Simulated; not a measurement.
# Sr2Zn4, r2SCAN: a self-consistent calculation at fixed positions

Program: an electronic-structure code (development build), plane waves with its own PAW datasets. The cell is strained, with displaced atoms. It was generated, and needn't be a real material.

## Input

Lengths are in Å, energies in eV and positions fractional. Keys for the starting density, mixing and convergence are left out.

```yaml
crystal:
  lattice:
    - [-2.435468, 3.971174, 3.901425]
    - [4.765689, -0.10095, 0.036309]
    - [2.270808, 3.913432, -3.944496]
  atoms:
    - { symbol: Sr, position: [0.301918, 0.089624, 0.20724] }
    - { symbol: Sr, position: [0.679041, 0.934049, 0.821136] }
    - { symbol: Zn, position: [0.28521, 0.363163, 0.560446] }
    - { symbol: Zn, position: [0.942321, 0.392251, 0.213775] }
    - { symbol: Zn, position: [0.734489, 0.718526, 0.400426] }
    - { symbol: Zn, position: [0.14027, 0.643227, 0.783228] }
kpoints:
  mp_grid: { grid: [3, 5, 3], shift: [0.5, 0.0, 0.0] }
magnetization:
  spin_polarized: false
scf:
  occupations: { method: methfessel_paxton, width: 0.011 }
  lower_state_search: "off"
hamiltonian:
  pseudopotentials: { kind: paw }
  xc: r2scan
basis:
  ecutwfc: 500
```

## Result

- Free energy: -20413.8374 eV per cell, -3402.3062 eV per atom (its zero depends on the PAW datasets)
- Energy extrapolated to zero smearing: -20413.8374 eV per cell
- Valence electrons: 68
- k-points at the start of the run: 23
- Spin: not polarised

Electrons near each atom are the smooth valence density's integral over a sphere (radii in Å: Sr 1.40, Zn 1.40). The spheres may overlap, only waves up to 11 Å⁻¹ are summed, and the values aren't ionic charges.

| Atom | Electrons |
|---|---|
| Sr 1 | 8.06 |
| Sr 2 | 8.02 |
| Zn 3 | 11.22 |
| Zn 4 | 11.17 |
| Zn 5 | 11.13 |
| Zn 6 | 11.18 |

Long-wave Fourier components of the smooth valence density, as its integral over the cell times exp(-iG·r), in electrons:

| h k l | d, Å | Re | Im |
|---|---|---|---|
| 0 0 1 | 5.601 | -8.75 | -2.77 |
| 1 0 0 | 5.543 | 7.76 | -4.65 |
| 1 -1 0 | 4.153 | 0.56 | 6.67 |
| 0 1 0 | 4.103 | -11.1 | 2.89 |
| 1 -1 -1 | 4.049 | -9.21 | 2.82 |
| 0 1 1 | 4.002 | -2.16 | -0.16 |
| 1 0 -1 | 3.941 | -4.84 | 4.58 |
| 1 0 1 | 3.939 | 13.8 | -2.49 |
| 1 -1 1 | 2.903 | -24.1 | -5.29 |
| 0 1 -1 | 2.885 | 14.6 | -0.68 |
| 2 -1 0 | 2.867 | -19.5 | 4.58 |
| 2 -1 -1 | 2.833 | -11.1 | -3.09 |
| 1 1 0 | 2.818 | -21.5 | 5.22 |
| 0 0 2 | 2.801 | -12.6 | 2.95 |

This state isn't known to be the ground state.
